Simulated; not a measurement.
# S6Tl4Sn2, r2SCAN with spin-orbit coupling: a self-consistent calculation at fixed positions

Program: an electronic-structure code (development build), plane waves with its own PAW datasets. The cell is strained, with displaced atoms. It was generated, and needn't be a real material.

## Input

Lengths are in Å, energies in eV and positions fractional. Keys for the starting density, mixing and convergence are left out.

```yaml
crystal:
  lattice:
    - [-0.013568, 3.955715, 0.041227]
    - [10.993885, -2.01862, -0.185424]
    - [0.60139, -0.081014, -7.309443]
  atoms:
    - { symbol: S, position: [0.09395, 0.193047, 0.008285] }
    - { symbol: S, position: [0.880907, 0.834603, 0.007202] }
    - { symbol: Tl, position: [0.549644, 0.02075, 0.765] }
    - { symbol: Tl, position: [0.46711, 0.981172, 0.268332] }
    - { symbol: Tl, position: [0.351631, 0.688623, 0.748241] }
    - { symbol: Tl, position: [0.652443, 0.334873, 0.227564] }
    - { symbol: Sn, position: [0.14992, 0.305429, 0.696497] }
    - { symbol: Sn, position: [0.85498, 0.707228, 0.267631] }
    - { symbol: S, position: [0.127204, 0.176843, 0.467075] }
    - { symbol: S, position: [0.886731, 0.813512, 0.494105] }
    - { symbol: S, position: [0.714765, 0.427672, 0.736513] }
    - { symbol: S, position: [0.264527, 0.567577, 0.300413] }
kpoints:
  mp_grid: { grid: [5, 2, 3], shift: [0.5, 0.5, 0.0] }
magnetization:
  noncollinear: true
  spin_orbit: true
scf:
  occupations: { method: cold, width: 0.0102 }
hamiltonian:
  pseudopotentials: { kind: paw_fr }
  xc: r2scan
basis:
  ecutwfc: 500
```

## Result

- Free energy: -63196.7678 eV per cell, -5266.3973 eV per atom (its zero depends on the PAW datasets)
- Energy extrapolated to zero smearing: -63196.7678 eV per cell
- Valence electrons: 116
- k-points at the start of the run: 15
- Spin: spinor wavefunctions, with every site's spin moment under 0.01 μB

Electrons near each atom are the smooth valence density's integral over a sphere (radii in Å: S 1.32, Tl 1.40, Sn 1.40). The spheres may overlap, only waves up to 11 Å⁻¹ are summed, and the values aren't ionic charges.

| Atom | Electrons |
|---|---|
| S 1 | 5.24 |
| S 2 | 5.39 |
| Tl 3 | 11.16 |
| Tl 4 | 11.18 |
| Tl 5 | 11.18 |
| Tl 6 | 11.19 |
| Sn 7 | 12.37 |
| Sn 8 | 12.65 |
| S 9 | 5.34 |
| S 10 | 5.57 |
| S 11 | 5.35 |
| S 12 | 5.30 |

Long-wave Fourier components of the smooth valence density, as the integral over the cell of the density times exp(-iG·r), in electrons:

| h k l | d, Å | Re | Im |
|---|---|---|---|
| 0 1 0 | 10.937 | 4.77 | 0.51 |
| 0 0 1 | 7.298 | -6.09 | -2.10 |
| 0 1 1 | 6.362 | 11.3 | -0.56 |
| 0 1 -1 | 5.816 | -5.69 | -0.21 |
| 0 2 0 | 5.468 | -17.0 | 3.90 |
| 0 2 1 | 4.595 | 3.06 | 0.93 |
| 0 2 -1 | 4.186 | 0.80 | 1.14 |
| 1 -1 0 | 3.895 | -2.59 | 1.01 |
| 1 0 0 | 3.888 | -5.08 | 1.02 |
| 0 0 2 | 3.649 | -40.9 | -0.38 |
| 0 3 0 | 3.646 | 31.0 | -4.55 |
| 0 1 2 | 3.567 | -2.03 | 2.91 |
| 1 -1 -1 | 3.492 | 21.6 | 0.42 |
| 1 -2 0 | 3.484 | -12.6 | 1.74 |

This state isn't known to be the ground state.
